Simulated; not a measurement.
# LaAg, r2SCAN: a self-consistent calculation at fixed positions

Program: an electronic-structure code (development build), plane waves with its own PAW datasets. The cell is a known structure type with other elements put in, then strained and with its atoms displaced. It was generated, and needn't be a real material.

## Input

Lengths are in Å, energies in eV and positions fractional. Keys for the starting density, mixing and convergence are left out.

```yaml
crystal:
  lattice:
    - [3.849555, 0.026019, 0.00702]
    - [0.026019, 3.795401, 0.004848]
    - [0.00702, 0.004848, 3.791823]
  atoms:
    - { symbol: La, position: [0.480326, 0.476413, 0.507976] }
    - { symbol: Ag, position: [0.986256, 0.03459, 0.022666] }
kpoints:
  mp_grid: { grid: [5, 5, 5], shift: [0.5, 0.0, 0.5] }
magnetization:
  spin_polarized: false
scf:
  occupations: { method: gaussian, width: 0.0104 }
  lower_state_search: "off"
hamiltonian:
  pseudopotentials: { kind: paw }
  xc: r2scan
basis:
  ecutwfc: 500
```

## Result

- Free energy: -13869.0799 eV per cell, -6934.5399 eV per atom (its zero depends on the PAW datasets)
- Energy extrapolated to zero smearing: -13869.0798 eV per cell
- Valence electrons: 30
- k-points at the start of the run: 63
- Spin: not polarised

Electrons near each atom are the smooth valence density's integral over a sphere (radii in Å: La 1.40, Ag 1.40). The spheres may overlap, only waves up to 11 Å⁻¹ are summed, and the values aren't ionic charges.

| Atom | Electrons |
|---|---|
| La 1 | 8.17 |
| Ag 2 | 18.13 |

Long-wave Fourier components of the smooth valence density, as its integral over the cell times exp(-iG·r), in electrons:

| h k l | d, Å | Re | Im |
|---|---|---|---|
| 1 0 0 | 3.849 | 9.10 | 0.58 |
| 0 1 0 | 3.795 | 8.83 | -3.99 |
| 0 0 1 | 3.792 | 8.98 | -1.81 |
| 1 1 0 | 2.721 | 14.7 | -0.65 |
| 1 0 1 | 2.706 | 14.9 | -0.41 |
| 1 0 -1 | 2.696 | 14.5 | 3.19 |
| 0 1 1 | 2.686 | 14.0 | -3.76 |
| 1 -1 0 | 2.684 | 14.2 | 3.38 |
| 0 1 -1 | 2.679 | 14.6 | -0.24 |
| 1 1 1 | 2.215 | 7.00 | -3.02 |
| 1 1 -1 | 2.206 | 7.39 | -0.56 |
| 1 -1 1 | 2.192 | 7.14 | 1.65 |
| 1 -1 -1 | 2.190 | 6.33 | 3.96 |
| 2 0 0 | 1.925 | 8.86 | 1.63 |

This state isn't known to be the ground state.
